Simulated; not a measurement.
# Ce2SiOs2, a composed functional: a self-consistent calculation at fixed positions

Program: an electronic-structure code (development build), plane waves with its own PAW datasets. The cell is a crystal's, with a point defect. It was generated, and needn't be a real material.

## Input

Lengths are in Å, energies in eV and positions fractional. Keys for the starting density, mixing and convergence are left out.

```yaml
crystal:
  lattice:
    - [4.11413, -0.053231, 0.022965]
    - [-0.053231, 4.145664, -0.002587]
    - [0.038338, -0.004319, 6.90693]
  atoms:
    - { symbol: Ce, position: [0.251572, 0.244653, 0.677018] }
    - { symbol: Ce, position: [0.758972, 0.760516, 0.315577] }
    - { symbol: Si, position: [0.246645, 0.256891, 0.175073] }
    - { symbol: Os, position: [0.745158, 0.245627, 0.000144] }
    - { symbol: Os, position: [0.250166, 0.750933, 0.00037] }
kpoints:
  mp_grid: { grid: [5, 4, 3], shift: [0.0, 0.0, 0.0] }
magnetization:
  spin_polarized: false
scf:
  occupations: { method: fermi_dirac }
  lower_state_search: "off"
hamiltonian:
  pseudopotentials: { kind: paw }
  xc: { exchange: pbe, correlation: pbe }
basis:
  ecutwfc: 420
```

## Result

- Free energy: -36556.3098 eV per cell, -7311.2620 eV per atom (its zero depends on the PAW datasets)
- Energy extrapolated to zero smearing: -36556.1055 eV per cell
- Valence electrons: 60
- k-points at the start of the run: 31
- Spin: not polarised

Electrons near each atom are the smooth valence density's integral over a sphere (radii in Å: Ce 1.40, Si 1.40, Os 1.40). The spheres may overlap, only waves up to 11 Å⁻¹ are summed, and the values aren't ionic charges.

| Atom | Electrons |
|---|---|
| Ce 1 | 9.37 |
| Ce 2 | 9.45 |
| Si 3 | 4.08 |
| Os 4 | 14.94 |
| Os 5 | 14.93 |

Long-wave Fourier components of the smooth valence density, as its integral over the cell times exp(-iG·r), in electrons:

| h k l | d, Å | Re | Im |
|---|---|---|---|
| 0 0 1 | 6.907 | 21.9 | -3.13 |
| 0 1 0 | 4.145 | 1.00 | -2.06 |
| 1 0 0 | 4.113 | 0.01 | -2.05 |
| 0 1 -1 | 3.555 | -9.13 | -0.27 |
| 0 1 1 | 3.552 | 9.28 | -0.52 |
| 1 0 1 | 3.551 | 8.74 | -0.79 |
| 1 0 -1 | 3.517 | -9.49 | 0.00 |
| 0 0 2 | 3.453 | 12.3 | -1.57 |
| 1 -1 0 | 2.958 | -7.92 | -0.15 |
| 1 1 0 | 2.882 | 7.89 | 0.90 |
| 1 -1 1 | 2.728 | -18.9 | -0.66 |
| 1 -1 -1 | 2.710 | -19.2 | 0.66 |
| 1 1 1 | 2.667 | 19.0 | 0.84 |
| 1 0 2 | 2.659 | -6.45 | 0.25 |

This state isn't known to be the ground state.
